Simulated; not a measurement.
# In4Li4O8, PBE: a self-consistent calculation at fixed positions

Program: an electronic-structure code (development build), plane waves with its own PAW datasets. The cell is strained, with displaced atoms. It was generated, and needn't be a real material.

## Input

Lengths are in Å, energies in eV and positions fractional. Keys for the starting density, mixing and convergence are left out.

```yaml
crystal:
  lattice:
    - [-2.234235, 6.715882, 4.719027]
    - [4.29067, -0.030699, -0.040138]
    - [2.172837, 2.31453, -4.854426]
  atoms:
    - { symbol: In, position: [0.009778, 0.986815, 0.016723] }
    - { symbol: In, position: [0.523299, 0.988025, 0.510613] }
    - { symbol: In, position: [0.367917, 0.291547, 0.846961] }
    - { symbol: In, position: [0.866267, 0.231404, 0.354004] }
    - { symbol: Li, position: [0.256898, 0.503752, 0.284816] }
    - { symbol: Li, position: [0.737022, 0.528599, 0.73556] }
    - { symbol: Li, position: [0.120059, 0.758304, 0.600854] }
    - { symbol: Li, position: [0.638869, 0.830745, 0.111336] }
    - { symbol: O, position: [0.109401, 0.254213, 0.619595] }
    - { symbol: O, position: [0.631233, 0.267576, 0.105157] }
    - { symbol: O, position: [0.991987, 0.488925, 0.037725] }
    - { symbol: O, position: [0.473522, 0.536526, 0.490153] }
    - { symbol: O, position: [0.260845, 0.008662, 0.225465] }
    - { symbol: O, position: [0.7343, 0.990576, 0.768619] }
    - { symbol: O, position: [0.386058, 0.780308, 0.863023] }
    - { symbol: O, position: [0.905307, 0.785635, 0.368224] }
kpoints:
  mp_grid: { grid: [3, 5, 4], shift: [0.0, 0.5, 0.0] }
magnetization:
  spin_polarized: false
scf:
  occupations: { method: fermi_dirac }
  lower_state_search: "off"
hamiltonian:
  pseudopotentials: { kind: paw }
  xc: pbe
basis:
  ecutwfc: 420
```

## Result

- Free energy: -27754.3971 eV per cell, -1734.6498 eV per atom (its zero depends on the PAW datasets)
- Energy extrapolated to zero smearing: -27754.3970 eV per cell
- Valence electrons: 112
- k-points at the start of the run: 31
- Spin: not polarised

Electrons near each atom are the smooth valence density's integral over a sphere (radii in Å: In 1.40, Li 1.40, O 0.95). The spheres may overlap, only waves up to 11 Å⁻¹ are summed, and the values aren't ionic charges.

| Atom | Electrons |
|---|---|
| In 1 | 11.56 |
| In 2 | 11.77 |
| In 3 | 11.51 |
| In 4 | 11.71 |
| Li 5 | 3.19 |
| Li 6 | 2.90 |
| Li 7 | 3.06 |
| Li 8 | 3.24 |
| O 9 | 5.61 |
| O 10 | 5.62 |
| O 11 | 5.69 |
| O 12 | 5.73 |
| O 13 | 5.61 |
| O 14 | 5.64 |
| O 15 | 5.64 |
| O 16 | 5.70 |

Long-wave Fourier components of the smooth valence density, as the integral over the cell of the density times exp(-iG·r), in electrons:

| h k l | d, Å | Re | Im |
|---|---|---|---|
| 1 0 0 | 8.075 | -0.02 | 0.56 |
| 0 0 1 | 5.296 | 0.38 | -1.35 |
| 1 0 -1 | 4.798 | -0.15 | 7.50 |
| 1 0 1 | 4.133 | 15.2 | -17.3 |
| 2 0 0 | 4.037 | 14.7 | 11.7 |
| 1 -1 -1 | 3.944 | 13.0 | -19.2 |
| 0 1 0 | 3.889 | 15.2 | -11.2 |
| 1 -1 0 | 3.816 | 0.85 | 5.63 |
| 0 1 1 | 3.800 | -0.43 | -3.62 |
| 2 0 -1 | 3.495 | -4.43 | 1.05 |
| 2 -1 -1 | 3.333 | -1.90 | 0.12 |
| 1 1 0 | 3.258 | 1.78 | 2.52 |
| 2 -1 0 | 3.132 | 0.39 | -9.61 |
| 1 1 1 | 3.087 | 0.04 | -5.59 |

This state isn't known to be the ground state.
